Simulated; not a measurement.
# YOs2Si2, HSE06: a self-consistent calculation at fixed positions

Program: an electronic-structure code (development build), plane waves with its own PAW datasets. The cell is strained, with displaced atoms. It was generated, and needn't be a real material.

## Input

Lengths are in Å, energies in eV and positions fractional. Keys for the starting density, mixing and convergence are left out.

```yaml
crystal:
  lattice:
    - [0.139933, 4.221485, 0.145047]
    - [4.045862, 0.139933, 0.043296]
    - [2.042168, 2.010759, -4.555624]
  atoms:
    - { symbol: "Y", position: [0.999836, 0.014357, 0.013355] }
    - { symbol: Os, position: [0.753155, 0.271919, 0.501216] }
    - { symbol: Os, position: [0.269828, 0.766363, 0.486499] }
    - { symbol: Si, position: [0.368956, 0.3694, 0.26288] }
    - { symbol: Si, position: [0.603691, 0.646533, 0.750013] }
kpoints:
  mp_grid: { grid: [3, 3, 3], shift: [0, 0, 0] }
magnetization:
  spin_polarized: false
scf:
  occupations: { method: fermi_dirac }
hamiltonian:
  pseudopotentials: { kind: paw }
  xc: hse06
basis:
  ecutwfc: 420
```

## Result

The hybrid ran on the mesh above. Its free energy and density were then corrected to a 5×5×4 mesh, by adding the change that a PBE run showed between the two meshes.

- Free energy: -27898.7149 eV per cell, -5579.7430 eV per atom (its zero depends on the PAW datasets)
- Valence electrons: 51
- k-points at the start of the run: 14
- Spin: not polarised

Electrons near each atom are the smooth valence density's integral over a sphere (radii in Å: Y 1.40, Os 1.40, Si 1.40). The spheres may overlap, only waves up to 11 Å⁻¹ are summed, and the values aren't ionic charges.

| Atom | Electrons |
|---|---|
| Y 1 | 8.91 |
| Os 2 | 15.32 |
| Os 3 | 15.39 |
| Si 4 | 4.48 |
| Si 5 | 4.31 |

Long-wave Fourier components of the smooth valence density, as its integral over the cell times exp(-iG·r), in electrons:

| h k l | d, Å | Re | Im |
|---|---|---|---|
| 0 0 1 | 4.641 | -17.6 | -1.63 |
| 1 0 0 | 3.936 | 2.76 | -0.16 |
| 1 0 1 | 3.735 | 4.37 | -0.64 |
| 0 1 0 | 3.728 | 3.86 | -0.43 |
| 0 1 1 | 3.679 | 5.21 | -1.00 |
| 1 1 1 | 3.015 | -10.8 | 1.95 |
| 1 -1 0 | 2.821 | -10.4 | -0.11 |
| 1 1 0 | 2.605 | 19.6 | -3.39 |
| 1 0 -1 | 2.580 | 6.76 | 0.31 |
| 0 1 -1 | 2.478 | 4.50 | 0.02 |
| 1 1 2 | 2.458 | 17.9 | -2.67 |
| 1 -1 -1 | 2.448 | 18.1 | 0.84 |
| 0 1 2 | 2.435 | 2.95 | -1.01 |
| 1 0 2 | 2.413 | 5.13 | -0.62 |

This state isn't known to be the ground state.
